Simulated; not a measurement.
# N6AgSn, PBEsol: a self-consistent calculation at fixed positions

Program: an electronic-structure code (development build), plane waves with its own PAW datasets. The cell is a known structure type with other elements put in, then strained and with its atoms displaced. It was generated, and needn't be a real material.

## Input

Lengths are in Å, energies in eV and positions fractional. Keys for the starting density, mixing and convergence are left out.

```yaml
crystal:
  lattice:
    - [4.860097, 0.021979, 0.060668]
    - [-2.342474, 4.213558, -0.059912]
    - [0.109987, -2.551406, 4.644011]
  atoms:
    - { symbol: "N", position: [0.26464, 0.878831, 0.755047] }
    - { symbol: "N", position: [0.763345, 0.150953, 0.25698] }
    - { symbol: "N", position: [0.549929, 0.409235, 0.727835] }
    - { symbol: "N", position: [0.435795, 0.531373, 0.256886] }
    - { symbol: "N", position: [0.868434, 0.130581, 0.723855] }
    - { symbol: "N", position: [0.154402, 0.862413, 0.265056] }
    - { symbol: Ag, position: [0.999042, 0.011848, 0.008718] }
    - { symbol: Sn, position: [0.502067, 0.984068, 0.499815] }
kpoints:
  mp_grid: { grid: [4, 5, 4], shift: [0.0, 0.0, 0.0] }
magnetization:
  spin_polarized: false
scf:
  occupations: { method: fermi_dirac }
  lower_state_search: "off"
hamiltonian:
  pseudopotentials: { kind: paw }
  xc: pbesol
basis:
  ecutwfc: 420
```

## Result

- Free energy: -15714.1911 eV per cell, -1964.2739 eV per atom (its zero depends on the PAW datasets)
- Energy extrapolated to zero smearing: -15714.0531 eV per cell
- Valence electrons: 63
- k-points at the start of the run: 42
- Spin: not polarised

Electrons near each atom are the smooth valence density's integral over a sphere (radii in Å: N 1.02, Ag 1.40, Sn 1.40). The spheres may overlap, only waves up to 11 Å⁻¹ are summed, and the values aren't ionic charges.

| Atom | Electrons |
|---|---|
| N 1 | 4.70 |
| N 2 | 4.71 |
| N 3 | 4.62 |
| N 4 | 4.58 |
| N 5 | 4.68 |
| N 6 | 4.64 |
| Ag 7 | 18.85 |
| Sn 8 | 14.99 |

Long-wave Fourier components of the smooth valence density, as its integral over the cell times exp(-iG·r), in electrons:

| h k l | d, Å | Re | Im |
|---|---|---|---|
| 0 0 1 | 4.624 | 2.95 | -0.93 |
| 1 0 0 | 4.141 | 2.26 | -0.46 |
| 0 1 -1 | 3.982 | 1.92 | -1.83 |
| 1 -1 0 | 3.972 | 3.20 | 1.56 |
| 0 1 0 | 3.687 | 26.4 | -1.77 |
| 1 -1 1 | 3.598 | 25.2 | -0.83 |
| 1 0 -1 | 3.520 | 23.6 | 0.50 |
| 1 0 1 | 2.779 | 18.5 | -1.37 |
| 1 -1 -1 | 2.644 | 16.2 | 0.63 |
| 0 1 -2 | 2.616 | 17.4 | 1.80 |
| 1 1 -1 | 2.458 | 13.0 | 0.92 |
| 2 -1 0 | 2.427 | 6.64 | 1.32 |
| 1 -2 1 | 2.410 | 9.57 | 0.98 |
| 0 1 1 | 2.373 | 5.34 | -0.68 |

This state isn't known to be the ground state.
